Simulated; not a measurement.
# Sb4Te8Sn2, r2SCAN: a self-consistent calculation at fixed positions

Program: an electronic-structure code (development build), plane waves with its own PAW datasets. The cell is a slab in vacuum. It was generated, and needn't be a real material.

## Input

Lengths are in Å, energies in eV and positions fractional. Keys for the starting density, mixing and convergence are left out.

```yaml
crystal:
  lattice:
    - [4.362339, 0.0, 0.0]
    - [-0.17364, 13.826612, 0.0]
    - [0.0, 0.0, 23.68146724]
  atoms:
    - { symbol: Sb, position: [0.40882, 0.706939, 0.35893046] }
    - { symbol: Sb, position: [0.949748, 0.763488, 0.51306211] }
    - { symbol: Sb, position: [0.387464, 0.326862, 0.4010092] }
    - { symbol: Sb, position: [0.999812, 0.367347, 0.55312731] }
    - { symbol: Te, position: [0.90047, 0.571222, 0.41750147] }
    - { symbol: Te, position: [0.472371, 0.644862, 0.58112265] }
    - { symbol: Te, position: [0.441754, 0.484429, 0.48221155] }
    - { symbol: Te, position: [0.014404, 0.541828, 0.64106954] }
    - { symbol: Sn, position: [0.886415, 0.999658, 0.38131951] }
    - { symbol: Sn, position: [0.48482, 0.056744, 0.52942047] }
    - { symbol: Te, position: [0.969418, 0.184798, 0.46928299] }
    - { symbol: Te, position: [0.50353, 0.236794, 0.62343164] }
    - { symbol: Te, position: [0.453311, 0.894856, 0.45184205] }
    - { symbol: Te, position: [0.989522, 0.936606, 0.59860751] }
kpoints:
  mp_grid: { grid: [4, 2, 1], shift: [0.0, 0.0, 0.0] }
magnetization:
  spin_polarized: false
scf:
  occupations: { method: cold, width: 0.0325 }
  lower_state_search: "off"
hamiltonian:
  pseudopotentials: { kind: paw }
  xc: r2scan
efield:
  axis: 3
  dipole_correction: true
basis:
  ecutwfc: 500
```

## Result

- Free energy: -94028.0752 eV per cell, -6716.2911 eV per atom (its zero depends on the PAW datasets)
- Energy extrapolated to zero smearing: -94028.0754 eV per cell
- Valence electrons: 216
- k-points at the start of the run: 6
- Spin: not polarised

Electrons near each atom are the smooth valence density's integral over a sphere (radii in Å: Sb 1.40, Te 1.40, Sn 1.40). The spheres may overlap, only waves up to 11 Å⁻¹ are summed, and the values aren't ionic charges.

| Atom | Electrons |
|---|---|
| Sb 1 | 12.84 |
| Sb 2 | 12.89 |
| Sb 3 | 12.86 |
| Sb 4 | 12.81 |
| Te 5 | 13.99 |
| Te 6 | 13.99 |
| Te 7 | 14.09 |
| Te 8 | 13.99 |
| Sn 9 | 12.00 |
| Sn 10 | 12.04 |
| Te 11 | 13.98 |
| Te 12 | 13.91 |
| Te 13 | 14.04 |
| Te 14 | 13.96 |

Long-wave Fourier components of the smooth valence density, as its integral over the cell times exp(-iG·r), in electrons:

| h k l | d, Å | Re | Im |
|---|---|---|---|
| 0 0 1 | 23.681 | -182 | 2.06 |
| 0 1 0 | 13.827 | -12.8 | 7.50 |
| 0 1 1 | 11.940 | 16.4 | -10.7 |
| 0 1 -1 | 11.940 | 0.34 | 1.55 |
| 0 0 2 | 11.841 | 100 | -1.97 |
| 0 1 2 | 8.994 | -6.74 | 4.46 |
| 0 1 -2 | 8.994 | 9.47 | -7.56 |
| 0 0 3 | 7.894 | -16.1 | -0.74 |
| 0 2 0 | 6.913 | 9.56 | -6.47 |
| 0 1 3 | 6.855 | -9.27 | 6.04 |
| 0 1 -3 | 6.855 | -8.32 | 4.82 |
| 0 2 1 | 6.636 | -5.75 | 6.13 |
| 0 2 -1 | 6.636 | -11.5 | -1.22 |
| 0 2 2 | 5.970 | 1.74 | 4.13 |

This state isn't known to be the ground state.
